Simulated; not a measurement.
# Cu2Sb2Se4FeF6Rb2Na, PBE: a self-consistent calculation at fixed positions

Program: an electronic-structure code (development build), plane waves with its own PAW datasets. The cell is a stack of two films. It was generated, and needn't be a real material.

## Input

Lengths are in Å, energies in eV and positions fractional. Keys for the starting density, mixing and convergence are left out.

```yaml
crystal:
  lattice:
    - [5.860661, 0.048553, -0.017869]
    - [0.048553, 5.638209, 0.049471]
    - [-0.032092, 0.088849, 10.423258]
  atoms:
    - { symbol: Cu, position: [0.935323, 0.441339, 0.200844] }
    - { symbol: Cu, position: [0.934251, 0.936766, 0.470595] }
    - { symbol: Sb, position: [0.442754, 0.935576, 0.198696] }
    - { symbol: Sb, position: [0.437432, 0.440526, 0.468859] }
    - { symbol: Se, position: [0.181943, 0.665876, 0.072862] }
    - { symbol: Se, position: [0.712621, 0.691875, 0.342353] }
    - { symbol: Se, position: [0.687348, 0.216354, 0.06984] }
    - { symbol: Se, position: [0.169529, 0.195597, 0.335729] }
    - { symbol: Fe, position: [0.676331, 0.929193, 0.647763] }
    - { symbol: F, position: [0.466556, 0.159062, 0.644419] }
    - { symbol: F, position: [0.682832, 0.946488, 0.833591] }
    - { symbol: F, position: [0.912126, 0.709749, 0.652992] }
    - { symbol: F, position: [0.173224, 0.428489, 0.867258] }
    - { symbol: F, position: [0.918877, 0.167245, 0.653183] }
    - { symbol: F, position: [0.444828, 0.707454, 0.647342] }
    - { symbol: Rb, position: [0.68539, 0.436393, 0.852465] }
    - { symbol: Rb, position: [0.182472, 0.938007, 0.854139] }
    - { symbol: Na, position: [0.176902, 0.435784, 0.645859] }
kpoints:
  mp_grid: { grid: [3, 3, 2], shift: [0.0, 0.0, 0.0] }
magnetization:
  spin_polarized: false
scf:
  occupations: { method: fermi_dirac }
  lower_state_search: "off"
hamiltonian:
  pseudopotentials: { kind: paw }
  xc: pbe
basis:
  ecutwfc: 420
```

## Result

- Free energy: -65448.8153 eV per cell, -3636.0453 eV per atom (its zero depends on the PAW datasets)
- Energy extrapolated to zero smearing: -65448.6630 eV per cell
- Valence electrons: 217
- k-points at the start of the run: 10
- Spin: not polarised

Electrons near each atom are the smooth valence density's integral over a sphere (radii in Å: Cu 1.40, Sb 1.40, Se 1.40, Fe 1.40, F 0.96, Rb 1.40, Na 1.40). The spheres may overlap, only waves up to 11 Å⁻¹ are summed, and the values aren't ionic charges.

| Atom | Electrons |
|---|---|
| Cu 1 | 18.68 |
| Cu 2 | 18.43 |
| Sb 3 | 13.15 |
| Sb 4 | 13.13 |
| Se 5 | 15.05 |
| Se 6 | 15.19 |
| Se 7 | 15.10 |
| Se 8 | 15.18 |
| Fe 9 | 16.84 |
| F 10 | 6.76 |
| F 11 | 6.67 |
| F 12 | 6.73 |
| F 13 | 6.67 |
| F 14 | 6.69 |
| F 15 | 6.73 |
| Rb 16 | 7.57 |
| Rb 17 | 7.54 |
| Na 18 | 8.70 |

Long-wave Fourier components of the smooth valence density, as its integral over the cell times exp(-iG·r), in electrons:

| h k l | d, Å | Re | Im |
|---|---|---|---|
| 0 0 1 | 10.422 | -23.0 | -10.9 |
| 1 0 0 | 5.860 | 9.17 | 15.1 |
| 0 1 0 | 5.637 | 4.29 | 2.64 |
| 0 0 2 | 5.211 | -12.5 | -23.9 |
| 1 0 -1 | 5.122 | 3.28 | 3.07 |
| 1 0 1 | 5.094 | -5.34 | -19.3 |
| 0 1 1 | 4.995 | -20.2 | 6.12 |
| 0 1 -1 | 4.923 | -9.95 | -21.7 |
| 1 1 0 | 4.097 | -18.1 | 15.2 |
| 1 -1 0 | 4.029 | -1.96 | 21.8 |
| 1 0 -2 | 3.906 | -6.95 | -9.99 |
| 1 0 2 | 3.882 | 6.75 | 1.39 |
| 0 1 2 | 3.860 | 4.10 | 0.23 |
| 1 1 1 | 3.824 | -20.7 | 1.57 |

This state isn't known to be the ground state.
